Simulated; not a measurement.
# Hf2C2O8, a composed functional: a self-consistent calculation at fixed positions

Program: an electronic-structure code (development build), plane waves with its own PAW datasets. The cell is a known structure type with other elements put in, at an estimated volume, with no exact symmetry. It was generated, and needn't be a real material.

## Input

Lengths are in Å, energies in eV and positions fractional. Keys for the starting density, mixing and convergence are left out.

```yaml
crystal:
  lattice:
    - [-3.18131657, 3.10000517, 2.73207037]
    - [3.28986071, -3.15788598, 2.91549904]
    - [3.20450328, 3.18107269, -2.7958643]
  atoms:
    - { symbol: Hf, position: [0.856362, 0.112199, 0.745355] }
    - { symbol: Hf, position: [0.11695, 0.869412, 0.248059] }
    - { symbol: C, position: [0.371387, 0.628392, 0.749103] }
    - { symbol: C, position: [0.621325, 0.372279, 0.249125] }
    - { symbol: O, position: [0.262235, 0.209469, 0.068606] }
    - { symbol: O, position: [0.178753, 0.623782, 0.930409] }
    - { symbol: O, position: [0.631046, 0.206602, 0.430376] }
    - { symbol: O, position: [0.185418, 0.249189, 0.564744] }
    - { symbol: O, position: [0.736543, 0.813239, 0.939701] }
    - { symbol: O, position: [0.787588, 0.734172, 0.432166] }
    - { symbol: O, position: [0.374881, 0.803054, 0.561663] }
    - { symbol: O, position: [0.799095, 0.348419, 0.056084] }
kpoints:
  mp_grid: { grid: [4, 4, 4], shift: [0.0, 0.0, 0.5] }
magnetization:
  spin_polarized: false
scf:
  occupations: { method: cold, width: 0.0214 }
  lower_state_search: "off"
hamiltonian:
  pseudopotentials: { kind: paw }
  xc:
    exchange: { pbe: { weight: 1.0, kappa: 1.251, mu: 0.2399 } }
    correlation: pbesol
basis:
  ecutwfc: 420
```

## Result

- Free energy: -36632.0349 eV per cell, -3052.6696 eV per atom (its zero depends on the PAW datasets)
- Energy extrapolated to zero smearing: -36632.0349 eV per cell
- Valence electrons: 108
- k-points at the start of the run: 32
- Spin: not polarised

Electrons near each atom are the smooth valence density's integral over a sphere (radii in Å: Hf 1.40, C 1.06, O 0.95). The spheres may overlap, only waves up to 11 Å⁻¹ are summed, and the values aren't ionic charges.

| Atom | Electrons |
|---|---|
| Hf 1 | 24.72 |
| Hf 2 | 24.49 |
| C 3 | 4.00 |
| C 4 | 4.20 |
| O 5 | 5.85 |
| O 6 | 5.79 |
| O 7 | 5.88 |
| O 8 | 5.74 |
| O 9 | 5.87 |
| O 10 | 5.79 |
| O 11 | 5.88 |
| O 12 | 5.81 |

Long-wave Fourier components of the smooth valence density, as its integral over the cell times exp(-iG·r), in electrons:

| h k l | d, Å | Re | Im |
|---|---|---|---|
| 0 0 1 | 4.531 | -0.24 | -0.18 |
| 1 -1 0 | 4.496 | -0.45 | 1.12 |
| 0 1 0 | 4.341 | 25.5 | 0.72 |
| 0 1 -1 | 4.241 | -23.7 | -1.78 |
| 1 0 -1 | 4.181 | 25.7 | 1.19 |
| 1 0 0 | 4.155 | 23.2 | 2.92 |
| 1 -1 -1 | 3.245 | 45.4 | 1.37 |
| 1 -1 1 | 3.140 | -45.7 | -1.87 |
| 1 1 -1 | 2.822 | 1.04 | 2.57 |
| 1 -2 0 | 2.607 | -9.37 | 0.94 |
| 0 1 1 | 2.600 | 9.71 | 1.06 |
| 1 -2 1 | 2.557 | -12.3 | 0.59 |
| 1 0 -2 | 2.549 | -9.52 | -0.11 |
| 0 1 -2 | 2.536 | -10.3 | -0.02 |

This state isn't known to be the ground state.
